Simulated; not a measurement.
# Ba2TbCu3O7N, a composed functional: a self-consistent calculation at fixed positions

Program: an electronic-structure code (development build), plane waves with its own PAW datasets. The cell is a crystal's, with a point defect. It was generated, and needn't be a real material.

## Input

Lengths are in Å, energies in eV and positions fractional. Keys for the starting density, mixing and convergence are left out.

```yaml
crystal:
  lattice:
    - [3.94643, -0.0428, 0.004438]
    - [-0.043558, 3.960301, -0.158168]
    - [0.01354, -0.474142, 11.435679]
  atoms:
    - { symbol: Ba, position: [0.509455, 0.505456, 0.179319] }
    - { symbol: Ba, position: [0.507309, 0.500776, 0.816233] }
    - { symbol: Tb, position: [0.542204, 0.499331, 0.505024] }
    - { symbol: Cu, position: [0.992028, 0.992709, 0.994042] }
    - { symbol: Cu, position: [0.005865, 0.0119, 0.348854] }
    - { symbol: Cu, position: [0.981367, 0.999304, 0.648855] }
    - { symbol: O, position: [0.993359, 0.992755, 0.153468] }
    - { symbol: O, position: [0.997631, 0.007033, 0.844965] }
    - { symbol: O, position: [0.495364, 0.012497, 0.381694] }
    - { symbol: O, position: [0.514548, 0.004561, 0.621716] }
    - { symbol: O, position: [0.974066, 0.499055, 0.38043] }
    - { symbol: O, position: [0.012197, 0.507777, 0.623051] }
    - { symbol: O, position: [0.002687, 0.493468, 0.002011] }
    - { symbol: "N", position: [0.023866, 0.795014, 0.475875] }
kpoints:
  mp_grid: { grid: [5, 5, 2], shift: [0.0, 0.5, 0.5] }
magnetization:
  spin_polarized: false
scf:
  occupations: { method: fermi_dirac }
  lower_state_search: "off"
hamiltonian:
  pseudopotentials: { kind: paw }
  xc:
    exchange: { pbe: { weight: 1.0, kappa: 0.918, mu: 0.2321 } }
    correlation: lda
total_charge: -1
basis:
  ecutwfc: 420
```

## Result

- Free energy: -46496.0700 eV per cell, -3321.1479 eV per atom (its zero depends on the PAW datasets)
- Energy extrapolated to zero smearing: -46495.9048 eV per cell
- Valence electrons: 144
- k-points at the start of the run: 25
- Spin: not polarised

Electrons near each atom are the smooth valence density's integral over a sphere (radii in Å: Ba 1.40, Tb 1.40, Cu 1.40, O 0.95, N 1.02). The spheres may overlap, only waves up to 11 Å⁻¹ are summed, and the values aren't ionic charges.

| Atom | Electrons |
|---|---|
| Ba 1 | 7.45 |
| Ba 2 | 7.46 |
| Tb 3 | 17.18 |
| Cu 4 | 19.82 |
| Cu 5 | 19.56 |
| Cu 6 | 19.19 |
| O 7 | 5.72 |
| O 8 | 5.78 |
| O 9 | 5.73 |
| O 10 | 5.75 |
| O 11 | 5.82 |
| O 12 | 5.73 |
| O 13 | 5.67 |
| N 14 | 5.08 |

Long-wave Fourier components of the smooth valence density, as its integral over the cell times exp(-iG·r), in electrons:

| h k l | d, Å | Re | Im |
|---|---|---|---|
| 0 0 1 | 11.408 | -23.2 | 0.67 |
| 0 0 2 | 5.704 | 20.4 | 0.89 |
| 0 1 0 | 3.950 | 30.2 | 3.07 |
| 1 0 0 | 3.946 | 43.6 | 6.66 |
| 0 1 -1 | 3.830 | 6.36 | -2.06 |
| 0 0 3 | 3.803 | 27.4 | 0.90 |
| 1 0 1 | 3.730 | 12.1 | -3.74 |
| 1 0 -1 | 3.728 | 15.3 | -2.64 |
| 0 1 1 | 3.642 | 5.60 | -2.26 |
| 0 1 -2 | 3.378 | -9.74 | 1.65 |
| 1 0 2 | 3.247 | 5.54 | 5.41 |
| 1 0 -2 | 3.244 | 1.32 | 0.08 |
| 0 1 2 | 3.130 | -7.51 | 6.17 |
| 0 1 -3 | 2.858 | 43.7 | -4.55 |

This state isn't known to be the ground state.
